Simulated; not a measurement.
# Zr, a composed functional: a self-consistent calculation at fixed positions

Program: an electronic-structure code (development build), plane waves with its own PAW datasets. The system is an isolated atom, molecule or cluster in a periodic box.

## Input

Lengths are in Å, energies in eV and positions fractional. Keys for the starting density, mixing and convergence are left out.

```yaml
crystal:
  lattice:
    - [9.609129, 0.0, 0.0]
    - [0.0, 9.489326, 0.0]
    - [0.0, 0.0, 8.935451]
  atoms:
    - { symbol: Zr, position: [0.5, 0.5, 0.5], spin: 2.0 }
kpoints:
  mp_grid: { grid: [1, 1, 1], shift: [0, 0, 0] }
magnetization:
  spin_polarized: true
scf:
  occupations: { method: gaussian, width: 0.1098 }
hamiltonian:
  pseudopotentials: { kind: paw }
  xc:
    exchange: pbe
    correlation: pbe
    exx: { coeff: 0.277, omega: 0.215 }
basis:
  ecutwfc: 420
```

## Result

- Free energy: -4180.6513 eV per cell, -4180.6513 eV per atom (its zero depends on the PAW datasets)
- Energy extrapolated to zero smearing: -4180.6513 eV per cell
- Valence electrons: 12
- k-points at the start of the run: 1
- Spin: collinear
- Total spin moment of the cell: about 4.0 μB

Electrons near each atom are the smooth valence density's integral over a sphere (radii in Å: Zr 1.40). The spheres may overlap, only waves up to 11 Å⁻¹ are summed, and the values aren't ionic charges. The spin moments are the program's own, from other spheres that don't overlap.

| Atom | Electrons | Spin moment, μB |
|---|---|---|
| Zr 1 | 10.01 | 3.96 |

Long-wave Fourier components of the smooth valence density, as its integral over the cell times exp(-iG·r), in electrons:

| h k l | d, Å | Re | Im |
|---|---|---|---|
| 1 0 0 | 9.609 | -11.0 | 0.00 |
| 0 1 0 | 9.489 | -11.0 | 0.00 |
| 0 0 1 | 8.935 | -10.8 | 0.00 |
| 1 1 0 | 6.752 | 10.1 | 0.00 |
| 1 -1 0 | 6.752 | 10.1 | 0.00 |
| 1 0 1 | 6.543 | 10.0 | 0.00 |
| 1 0 -1 | 6.543 | 10.0 | 0.00 |
| 0 1 1 | 6.505 | 9.99 | 0.00 |
| 0 1 -1 | 6.505 | 9.97 | 0.00 |
| 1 1 1 | 5.387 | -9.25 | 0.00 |
| 1 1 -1 | 5.387 | -9.30 | 0.00 |
| 1 -1 1 | 5.387 | -9.28 | 0.00 |
| 1 -1 -1 | 5.387 | -9.26 | 0.00 |
| 2 0 0 | 4.805 | 8.80 | 0.00 |

This state isn't known to be the ground state.
